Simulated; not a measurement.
# Fe2P2, r2SCANh: a self-consistent calculation at fixed positions

Program: an electronic-structure code (development build), plane waves with its own PAW datasets. The cell is a known structure type with other elements put in, at an estimated volume. It was generated, and needn't be a real material.

## Input

Lengths are in Å, energies in eV and positions fractional. Keys for the starting density, mixing and convergence are left out.

```yaml
crystal:
  lattice:
    - [0.0, 3.169818, 0.0]
    - [3.169818, 0.0, 0.0]
    - [1.584909, 1.584909, -5.424441]
  atoms:
    - { symbol: Fe, position: [0.0, 0.0, 0.0], spin: 4.0 }
    - { symbol: Fe, position: [0.75, 0.25, 0.5], spin: 4.0 }
    - { symbol: P, position: [0.5, 0.5, 0.0], spin: 0.0 }
    - { symbol: P, position: [0.25, 0.75, 0.5], spin: 0.0 }
kpoints:
  mp_grid: { grid: [4, 4, 2], shift: [0, 0, 0] }
magnetization:
  spin_polarized: true
scf:
  occupations: { method: fermi_dirac }
hamiltonian:
  pseudopotentials: { kind: paw }
  xc: r2scanh
basis:
  ecutwfc: 500
```

## Result

The hybrid ran on the mesh above. Its free energy and density were then corrected to a 6×6×4 mesh, by adding the change that an r2SCAN run showed between the two meshes.

- Free energy: -10486.1817 eV per cell, -2621.5454 eV per atom (its zero depends on the PAW datasets)
- Valence electrons: 42
- Spin: collinear
- Total spin moment of the cell: about 5.9 μB

Electrons near each atom are the smooth valence density's integral over a sphere (radii in Å: Fe 1.40, P 1.39). The spheres may overlap, only waves up to 11 Å⁻¹ are summed, and the values aren't ionic charges. The spin moments are the program's own, from other spheres that don't overlap.

| Atom | Electrons | Spin moment, μB |
|---|---|---|
| Fe 1 | 15.98 | 2.73 |
| Fe 2 | 15.98 | 2.73 |
| P 3 | 4.93 | 0.07 |
| P 4 | 4.93 | 0.07 |

Long-wave Fourier components of the smooth valence density, as its integral over the cell times exp(-iG·r), in electrons:

| h k l | d, Å | Re | Im |
|---|---|---|---|
| 0 1 0 | 3.043 | 9.67 | -9.69 |
| 0 1 1 | 3.043 | 9.68 | 9.70 |
| 1 0 0 | 3.043 | 9.69 | 9.67 |
| 1 0 1 | 3.043 | 9.69 | -9.68 |
| 0 0 2 | 2.712 | 24.2 | 0.00 |
| 0 1 2 | 2.384 | 8.88 | -8.92 |
| 0 1 -1 | 2.384 | 8.88 | 8.91 |
| 1 0 2 | 2.384 | 8.92 | 8.88 |
| 1 0 -1 | 2.384 | 8.91 | -8.88 |
| 1 1 0 | 2.071 | 18.1 | 0.00 |
| 1 1 2 | 2.071 | 18.1 | 0.00 |
| 1 -1 1 | 2.071 | 18.1 | 0.00 |
| 1 -1 -1 | 2.071 | 18.1 | 0.00 |
| 0 1 3 | 1.790 | 7.39 | 7.40 |

This state isn't known to be the ground state.
